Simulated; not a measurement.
# NaHI2, r2SCAN: a self-consistent calculation at fixed positions

Program: an electronic-structure code (development build), plane waves with its own PAW datasets. The cell is a known structure type with other elements put in, at an estimated volume. It was generated, and needn't be a real material.

## Input

Lengths are in Å, energies in eV and positions fractional. Keys for the starting density, mixing and convergence are left out.

```yaml
crystal:
  lattice:
    - [1.561729, -4.287304, 0.0]
    - [0.0, 2.428087, -3.863207]
    - [5.103979, 4.287304, 0.0]
  atoms:
    - { symbol: Na, position: [0.0, 0.0, 0.0] }
    - { symbol: H, position: [0.5, 0.5, 0.5] }
    - { symbol: I, position: [0.41, 0.59, 0.23] }
    - { symbol: I, position: [0.59, 0.41, 0.77] }
kpoints:
  mp_grid: { grid: [5, 5, 3], shift: [0.5, 0.5, 0.5] }
magnetization:
  spin_polarized: false
scf:
  occupations: { method: fermi_dirac }
  lower_state_search: "off"
hamiltonian:
  pseudopotentials: { kind: paw }
  xc: r2scan
basis:
  ecutwfc: 500
```

## Result

- Free energy: -16562.1332 eV per cell, -4140.5333 eV per atom (its zero depends on the PAW datasets)
- Energy extrapolated to zero smearing: -16562.1332 eV per cell
- Valence electrons: 44
- k-points at the start of the run: 24
- Spin: not polarised

Electrons near each atom are the smooth valence density's integral over a sphere (radii in Å: Na 1.40, H 0.66, I 1.40). The spheres may overlap, only waves up to 11 Å⁻¹ are summed, and the values aren't ionic charges.

| Atom | Electrons |
|---|---|
| Na 1 | 8.33 |
| H 2 | 0.79 |
| I 3 | 15.33 |
| I 4 | 15.33 |

Long-wave Fourier components of the smooth valence density, as its integral over the cell times exp(-iG·r), in electrons:

| h k l | d, Å | Re | Im |
|---|---|---|---|
| 0 0 1 | 6.123 | 11.0 | 0.00 |
| 1 0 0 | 3.863 | -14.0 | 0.00 |
| 1 -1 -1 | 3.863 | -14.0 | 0.00 |
| 0 1 0 | 3.863 | -14.0 | 0.00 |
| 1 -1 0 | 3.630 | 17.8 | 0.00 |
| 0 1 1 | 3.630 | 17.8 | 0.00 |
| 1 0 -1 | 3.630 | 17.8 | 0.00 |
| 0 0 2 | 3.062 | -12.8 | 0.00 |
| 1 0 1 | 2.995 | -5.68 | 0.00 |
| 0 1 -1 | 2.995 | -5.68 | 0.00 |
| 1 -1 -2 | 2.995 | -5.68 | 0.00 |
| 0 1 2 | 2.691 | 23.3 | 0.00 |
| 1 0 -2 | 2.691 | 23.3 | 0.00 |
| 1 -1 1 | 2.691 | 23.3 | 0.00 |

This state isn't known to be the ground state.
